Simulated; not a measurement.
# Sb2Ru2Nd, PBE: a self-consistent calculation at fixed positions

Program: an electronic-structure code (development build), plane waves with its own PAW datasets. The cell is a known structure type with other elements put in, then strained and with its atoms displaced. It was generated, and needn't be a real material.

## Input

Lengths are in Å, energies in eV and positions fractional. Keys for the starting density, mixing and convergence are left out.

```yaml
crystal:
  lattice:
    - [-0.067316, 4.596606, 0.00168]
    - [4.291907, -0.067316, -0.053895]
    - [2.174323, 2.262712, -5.120433]
  atoms:
    - { symbol: Sb, position: [0.382911, 0.371316, 0.241823] }
    - { symbol: Sb, position: [0.615446, 0.614135, 0.750101] }
    - { symbol: Ru, position: [0.726842, 0.198955, 0.498307] }
    - { symbol: Ru, position: [0.234427, 0.694582, 0.529047] }
    - { symbol: Nd, position: [0.995397, 0.01477, 0.964589] }
kpoints:
  mp_grid: { grid: [4, 5, 4], shift: [0.5, 0.5, 0.0] }
magnetization:
  spin_polarized: false
scf:
  occupations: { method: fermi_dirac }
  lower_state_search: "off"
hamiltonian:
  pseudopotentials: { kind: paw }
  xc: pbe
basis:
  ecutwfc: 420
```

## Result

- Free energy: -32056.5408 eV per cell, -6411.3082 eV per atom (its zero depends on the PAW datasets)
- Energy extrapolated to zero smearing: -32056.2387 eV per cell
- Valence electrons: 76
- k-points at the start of the run: 40
- Spin: not polarised

Electrons near each atom are the smooth valence density's integral over a sphere (radii in Å: Sb 1.40, Ru 1.40, Nd 1.40). The spheres may overlap, only waves up to 11 Å⁻¹ are summed, and the values aren't ionic charges.

| Atom | Electrons |
|---|---|
| Sb 1 | 13.54 |
| Sb 2 | 13.74 |
| Ru 3 | 15.39 |
| Ru 4 | 15.35 |
| Nd 5 | 11.55 |

Long-wave Fourier components of the smooth valence density, as its integral over the cell times exp(-iG·r), in electrons:

| h k l | d, Å | Re | Im |
|---|---|---|---|
| 0 0 1 | 5.093 | -15.7 | 4.62 |
| 1 0 0 | 4.189 | -7.99 | 0.12 |
| 1 0 1 | 4.188 | -3.41 | 1.93 |
| 0 1 1 | 3.989 | -8.52 | -0.45 |
| 0 1 0 | 3.919 | -7.14 | -1.64 |
| 1 -1 0 | 3.184 | 5.52 | 4.49 |
| 1 1 1 | 3.089 | 6.27 | -4.79 |
| 1 0 -1 | 2.731 | 15.0 | -1.60 |
| 1 0 2 | 2.731 | 12.9 | 3.49 |
| 1 -1 -1 | 2.723 | 24.1 | -2.87 |
| 0 1 2 | 2.695 | 19.3 | 3.51 |
| 1 -1 1 | 2.678 | 21.5 | -3.21 |
| 1 1 2 | 2.662 | 20.8 | 6.75 |
| 0 1 -1 | 2.631 | 17.4 | -0.72 |

This state isn't known to be the ground state.
